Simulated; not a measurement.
# Cd4Tl4Bi4, a composed functional: a self-consistent calculation at fixed positions

Program: an electronic-structure code (development build), plane waves with its own PAW datasets. The cell is a known structure type with other elements put in, at an estimated volume, with no exact symmetry. It was generated, and needn't be a real material.

## Input

Lengths are in Å, energies in eV and positions fractional. Keys for the starting density, mixing and convergence are left out.

```yaml
crystal:
  lattice:
    - [8.72027989, 0.24769222, 0.03163876]
    - [0.14797345, 4.91543966, -0.00568]
    - [0.03294237, -0.00989951, 8.72440326]
  atoms:
    - { symbol: Cd, position: [0.848866, 0.720712, 0.438209] }
    - { symbol: Cd, position: [0.668556, 0.248669, 0.929633] }
    - { symbol: Cd, position: [0.31126, 0.729355, 0.065366] }
    - { symbol: Cd, position: [0.142247, 0.262708, 0.57337] }
    - { symbol: Tl, position: [0.516569, 0.790121, 0.69971] }
    - { symbol: Tl, position: [0.994265, 0.284145, 0.148999] }
    - { symbol: Tl, position: [0.99346, 0.774167, 0.802972] }
    - { symbol: Tl, position: [0.526869, 0.217793, 0.318411] }
    - { symbol: Bi, position: [0.705041, 0.805276, 0.078969] }
    - { symbol: Bi, position: [0.807264, 0.21801, 0.608427] }
    - { symbol: Bi, position: [0.178167, 0.788711, 0.424364] }
    - { symbol: Bi, position: [0.306607, 0.283353, 0.929043] }
kpoints:
  mp_grid: { grid: [2, 4, 2], shift: [0.0, 0.5, 0.0] }
magnetization:
  spin_polarized: false
scf:
  occupations: { method: gaussian, width: 0.0791 }
  lower_state_search: "off"
hamiltonian:
  pseudopotentials: { kind: paw }
  xc: { exchange: { b88: 0.69, slater: 0.31 }, correlation: pbe }
basis:
  ecutwfc: 420
```

## Result

- Free energy: -127439.7787 eV per cell, -10619.9816 eV per atom (its zero depends on the PAW datasets)
- Energy extrapolated to zero smearing: -127439.7696 eV per cell
- Valence electrons: 192
- k-points at the start of the run: 8
- Spin: not polarised

Electrons near each atom are the smooth valence density's integral over a sphere (radii in Å: Cd 1.40, Tl 1.40, Bi 1.40). The spheres may overlap, only waves up to 11 Å⁻¹ are summed, and the values aren't ionic charges.

| Atom | Electrons |
|---|---|
| Cd 1 | 18.72 |
| Cd 2 | 18.82 |
| Cd 3 | 18.79 |
| Cd 4 | 18.76 |
| Tl 5 | 11.17 |
| Tl 6 | 11.18 |
| Tl 7 | 11.21 |
| Tl 8 | 11.16 |
| Bi 9 | 12.92 |
| Bi 10 | 12.91 |
| Bi 11 | 12.90 |
| Bi 12 | 12.95 |

Long-wave Fourier components of the smooth valence density, as its integral over the cell times exp(-iG·r), in electrons:

| h k l | d, Å | Re | Im |
|---|---|---|---|
| 0 0 1 | 8.724 | 3.86 | 5.70 |
| 1 0 0 | 8.709 | 8.93 | 4.55 |
| 1 0 1 | 6.187 | -34.3 | -0.88 |
| 1 0 -1 | 6.140 | -28.5 | -2.90 |
| 0 1 0 | 4.909 | 3.95 | -0.90 |
| 1 1 0 | 4.388 | -1.21 | 9.46 |
| 0 0 2 | 4.362 | 40.2 | -4.88 |
| 2 0 0 | 4.354 | -24.4 | -6.71 |
| 0 1 -1 | 4.283 | -17.3 | -5.57 |
| 0 1 1 | 4.274 | 11.6 | -0.93 |
| 1 -1 0 | 4.173 | -8.40 | 3.52 |
| 1 1 1 | 3.922 | 20.1 | 8.42 |
| 1 1 -1 | 3.918 | 16.0 | 4.83 |
| 1 0 2 | 3.912 | -1.91 | -13.1 |

This state isn't known to be the ground state.
